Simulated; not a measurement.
# Ta4O10, r2SCAN: a self-consistent calculation at fixed positions

Program: an electronic-structure code (development build), plane waves with its own PAW datasets. The cell is strained, with displaced atoms. It was generated, and needn't be a real material.

## Input

Lengths are in Å, energies in eV and positions fractional. Keys for the starting density, mixing and convergence are left out.

```yaml
crystal:
  lattice:
    - [6.38729052, 2.4407473, -0.01077009]
    - [6.37481591, -2.40788749, -0.00244786]
    - [1.36501779, 0.01268591, -5.38535454]
  atoms:
    - { symbol: Ta, position: [0.38495204, 0.89221413, 0.73375843] }
    - { symbol: Ta, position: [0.11789426, 0.60735571, 0.76080639] }
    - { symbol: Ta, position: [0.61501712, 0.11413981, 0.24521562] }
    - { symbol: Ta, position: [0.90438952, 0.38038833, 0.23927236] }
    - { symbol: O, position: [0.09983362, 0.89332957, 0.75873727] }
    - { symbol: O, position: [0.8898315, 0.10378435, 0.24970327] }
    - { symbol: O, position: [0.44446517, 0.32428434, 0.01190819] }
    - { symbol: O, position: [0.66324636, 0.55636737, 0.49000883] }
    - { symbol: O, position: [0.5424751, 0.6708334, 0.99918915] }
    - { symbol: O, position: [0.34127955, 0.44217335, 0.52045909] }
    - { symbol: O, position: [0.73115859, 0.87421729, 0.63651985] }
    - { symbol: O, position: [0.12637571, 0.27994109, 0.85788783] }
    - { symbol: O, position: [0.27185537, 0.13413226, 0.34504554] }
    - { symbol: O, position: [0.85310918, 0.74458292, 0.14931005] }
kpoints:
  mp_grid: { grid: [4, 4, 4], shift: [0.0, 0.0, 0.5] }
magnetization:
  spin_polarized: false
scf:
  occupations: { method: fermi_dirac }
  lower_state_search: "off"
hamiltonian:
  pseudopotentials: { kind: paw }
  xc: r2scan
basis:
  ecutwfc: 500
```

## Result

- Free energy: -45476.0290 eV per cell, -3248.2878 eV per atom (its zero depends on the PAW datasets)
- Energy extrapolated to zero smearing: -45476.0290 eV per cell
- Valence electrons: 112
- k-points at the start of the run: 32
- Spin: not polarised

Electrons near each atom are the smooth valence density's integral over a sphere (radii in Å: Ta 1.40, O 0.95). The spheres may overlap, only waves up to 11 Å⁻¹ are summed, and the values aren't ionic charges.

| Atom | Electrons |
|---|---|
| Ta 1 | 12.14 |
| Ta 2 | 12.78 |
| Ta 3 | 13.19 |
| Ta 4 | 12.37 |
| O 5 | 5.89 |
| O 6 | 5.89 |
| O 7 | 6.19 |
| O 8 | 5.97 |
| O 9 | 5.92 |
| O 10 | 6.08 |
| O 11 | 5.80 |
| O 12 | 5.83 |
| O 13 | 5.87 |
| O 14 | 5.88 |

Long-wave Fourier components of the smooth valence density, as its integral over the cell times exp(-iG·r), in electrons:

| h k l | d, Å | Re | Im |
|---|---|---|---|
| 1 1 0 | 6.184 | -10.1 | 1.24 |
| 0 0 1 | 5.384 | 0.99 | -0.62 |
| 1 1 1 | 4.671 | -0.85 | 1.56 |
| 1 0 0 | 4.520 | -1.16 | -0.48 |
| 0 1 0 | 4.508 | -0.10 | -0.88 |
| 1 1 -1 | 3.640 | 0.44 | -0.05 |
| 1 0 1 | 3.633 | 26.5 | -0.27 |
| 0 1 1 | 3.614 | -24.9 | -2.07 |
| 0 1 -1 | 3.317 | 21.3 | 0.31 |
| 1 0 -1 | 3.313 | -21.1 | -0.61 |
| 2 1 0 | 3.147 | 0.74 | -0.28 |
| 1 2 0 | 3.134 | 2.82 | 1.57 |
| 2 2 0 | 3.092 | -26.6 | 0.91 |
| 2 2 1 | 3.022 | 0.72 | -1.22 |

This state isn't known to be the ground state.
